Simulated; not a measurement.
# EuPd3B, PBE: a self-consistent calculation at fixed positions

Program: an electronic-structure code (development build), plane waves with its own PAW datasets. The cell matches entry 1511115 of the Crystallography Open Database, at 1.010 times its volume per atom.

## Input

Lengths are in Å, energies in eV and positions fractional. Keys for the starting density, mixing and convergence are left out.

```yaml
crystal:
  lattice:
    - [4.20934806, 0.0, 0.0]
    - [0.0, 4.20934806, 0.0]
    - [0.0, 0.0, 4.20934806]
  atoms:
    - { symbol: Eu, position: [0.0, 0.0, 0.0], spin: -3.0 }
    - { symbol: Pd, position: [0.0, 0.5, 0.5], spin: 0.0 }
    - { symbol: Pd, position: [0.5, 0.0, 0.5], spin: -0.21 }
    - { symbol: Pd, position: [0.5, 0.5, 0.0], spin: 0.21 }
    - { symbol: B, position: [0.5, 0.5, 0.5] }
kpoints:
  mp_grid: { grid: [4, 4, 4], shift: [0.5, 0.5, 0.5] }
magnetization:
  spin_polarized: true
scf:
  occupations: { method: fermi_dirac }
  lower_state_search: "off"
hamiltonian:
  pseudopotentials: { kind: paw }
  xc: pbe
basis:
  ecutwfc: 420
```

## Result

- Free energy: -29843.2381 eV per cell, -5968.6476 eV per atom (its zero depends on the PAW datasets)
- Valence electrons: 74
- Spin: collinear
- Total spin moment of the cell: about -6.8 μB

Electrons near each atom are the smooth valence density's integral over a sphere (radii in Å: Eu 1.40, Pd 1.40, B 1.15). The spheres may overlap, only waves up to 11 Å⁻¹ are summed, and the values aren't ionic charges. The spin moments are the program's own, from other spheres that don't overlap.

| Atom | Electrons | Spin moment, μB |
|---|---|---|
| Eu 1 | 14.97 | -6.58 |
| Pd 2 | 17.58 | 0.01 |
| Pd 3 | 17.58 | 0.01 |
| Pd 4 | 17.58 | 0.01 |
| B 5 | 3.29 | 0.00 |

Long-wave Fourier components of the smooth valence density, as its integral over the cell times exp(-iG·r), in electrons:

| h k l | d, Å | Re | Im |
|---|---|---|---|
| 0 0 1 | 4.209 | -3.92 | 0.00 |
| 0 1 0 | 4.209 | -3.92 | 0.00 |
| 1 0 0 | 4.209 | -3.92 | 0.00 |
| 0 1 1 | 2.977 | -0.63 | 0.00 |
| 0 1 -1 | 2.977 | -0.63 | 0.00 |
| 1 0 1 | 2.977 | -0.63 | 0.00 |
| 1 0 -1 | 2.977 | -0.63 | 0.00 |
| 1 1 0 | 2.977 | -0.63 | 0.00 |
| 1 -1 0 | 2.977 | -0.63 | 0.00 |
| 1 1 1 | 2.430 | 35.5 | 0.00 |
| 1 1 -1 | 2.430 | 35.5 | 0.00 |
| 1 -1 1 | 2.430 | 35.5 | 0.00 |
| 1 -1 -1 | 2.430 | 35.5 | 0.00 |
| 0 0 2 | 2.105 | 30.8 | 0.00 |

This state isn't known to be the ground state.
